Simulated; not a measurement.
# Ce2BiO2, revPBE: a self-consistent calculation at fixed positions

Program: an electronic-structure code (development build), plane waves with its own PAW datasets. The cell is strained, with displaced atoms. It was generated, and needn't be a real material.

## Input

Lengths are in Å, energies in eV and positions fractional. Keys for the starting density, mixing and convergence are left out.

```yaml
crystal:
  lattice:
    - [0.076202, 4.126879, 0.071177]
    - [3.937393, 0.076202, -0.013517]
    - [2.029811, 1.98036, -7.052805]
  atoms:
    - { symbol: Ce, position: [0.328367, 0.349025, 0.312968] }
    - { symbol: Ce, position: [0.653741, 0.641809, 0.699144] }
    - { symbol: Bi, position: [0.995735, 0.97508, 0.005143] }
    - { symbol: O, position: [0.260316, 0.757718, 0.50212] }
    - { symbol: O, position: [0.743957, 0.240585, 0.503541] }
kpoints:
  mp_grid: { grid: [5, 5, 3], shift: [0.5, 0.5, 0.0] }
magnetization:
  spin_polarized: false
scf:
  occupations: { method: gaussian, width: 0.0433 }
  lower_state_search: "off"
hamiltonian:
  pseudopotentials: { kind: paw }
  xc: revpbe
basis:
  ecutwfc: 420
```

## Result

- Free energy: -26717.4137 eV per cell, -5343.4827 eV per atom (its zero depends on the PAW datasets)
- Energy extrapolated to zero smearing: -26717.3964 eV per cell
- Valence electrons: 51
- k-points at the start of the run: 38
- Spin: not polarised

Electrons near each atom are the smooth valence density's integral over a sphere (radii in Å: Ce 1.40, Bi 1.40, O 0.95). The spheres may overlap, only waves up to 11 Å⁻¹ are summed, and the values aren't ionic charges.

| Atom | Electrons |
|---|---|
| Ce 1 | 9.28 |
| Ce 2 | 9.26 |
| Bi 3 | 12.92 |
| O 4 | 5.64 |
| O 5 | 5.64 |

Long-wave Fourier components of the smooth valence density, as its integral over the cell times exp(-iG·r), in electrons:

| h k l | d, Å | Re | Im |
|---|---|---|---|
| 0 0 1 | 7.078 | -5.14 | 0.04 |
| 1 0 0 | 3.996 | 2.78 | -0.11 |
| 1 0 1 | 3.922 | 2.52 | -0.22 |
| 0 1 1 | 3.799 | 2.59 | 1.31 |
| 0 1 0 | 3.784 | 2.67 | 1.33 |
| 0 0 2 | 3.539 | 10.5 | -0.28 |
| 1 0 -1 | 3.159 | 18.6 | 1.41 |
| 1 0 2 | 3.053 | 16.6 | -0.47 |
| 0 1 2 | 3.034 | 17.5 | 0.29 |
| 0 1 -1 | 3.011 | 16.0 | 2.07 |
| 1 1 1 | 2.902 | 7.35 | 1.79 |
| 1 -1 0 | 2.794 | 6.59 | -0.55 |
| 1 1 0 | 2.703 | 12.5 | 0.96 |
| 1 1 2 | 2.668 | 12.6 | 0.42 |

This state isn't known to be the ground state.
